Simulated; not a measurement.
# Hg2F2, r2SCANh: a self-consistent calculation at fixed positions

Program: an electronic-structure code (development build), plane waves with its own PAW datasets. The cell is a known structure type with other elements put in, then strained and with its atoms displaced. It was generated, and needn't be a real material.

## Input

Lengths are in Å, energies in eV and positions fractional. Keys for the starting density, mixing and convergence are left out.

```yaml
crystal:
  lattice:
    - [0.143723, 5.497582, -0.018414]
    - [5.736175, 0.143723, -0.142259]
    - [3.060019, 2.836194, -4.820966]
  atoms:
    - { symbol: Hg, position: [0.160249, 0.097088, 0.754545] }
    - { symbol: Hg, position: [0.86193, 0.899123, 0.241418] }
    - { symbol: F, position: [0.360154, 0.345658, 0.310083] }
    - { symbol: F, position: [0.670262, 0.653266, 0.69166] }
kpoints:
  mp_grid: { grid: [2, 2, 2], shift: [0, 0, 0] }
magnetization:
  spin_polarized: false
scf:
  occupations: { method: cold, width: 0.2277 }
hamiltonian:
  pseudopotentials: { kind: paw }
  xc: r2scanh
basis:
  ecutwfc: 500
```

## Result

The hybrid ran on the mesh above. Its free energy and density were then corrected to a 4×4×4 mesh, by adding the change that an r2SCAN run showed between the two meshes.

- Free energy: -29270.2184 eV per cell, -7317.5546 eV per atom (its zero depends on the PAW datasets)
- Valence electrons: 54
- k-points at the start of the run: 8
- Spin: not polarised

Electrons near each atom are the smooth valence density's integral over a sphere (radii in Å: Hg 1.40, F 0.96). The spheres may overlap, only waves up to 11 Å⁻¹ are summed, and the values aren't ionic charges.

| Atom | Electrons |
|---|---|
| Hg 1 | 18.64 |
| Hg 2 | 18.62 |
| F 3 | 6.65 |
| F 4 | 6.64 |

Long-wave Fourier components of the smooth valence density, as its integral over the cell times exp(-iG·r), in electrons:

| h k l | d, Å | Re | Im |
|---|---|---|---|
| 0 1 1 | 5.011 | 13.0 | 0.51 |
| 0 1 0 | 4.795 | 19.0 | 0.30 |
| 1 0 1 | 4.761 | 19.5 | -0.79 |
| 1 0 0 | 4.742 | 11.9 | -0.63 |
| 0 0 1 | 4.736 | -3.02 | 0.05 |
| 1 1 1 | 4.068 | 42.8 | -2.60 |
| 1 -1 0 | 3.866 | 40.4 | -3.52 |
| 1 1 2 | 3.147 | -2.03 | 0.37 |
| 1 -1 -1 | 3.041 | -10.6 | 1.01 |
| 1 1 0 | 3.028 | -3.46 | 0.34 |
| 1 -1 1 | 2.951 | 4.89 | -0.20 |
| 0 2 1 | 2.862 | 33.8 | 0.86 |
| 0 1 2 | 2.825 | -7.38 | -0.74 |
| 2 0 1 | 2.746 | 31.9 | -4.79 |

This state isn't known to be the ground state.
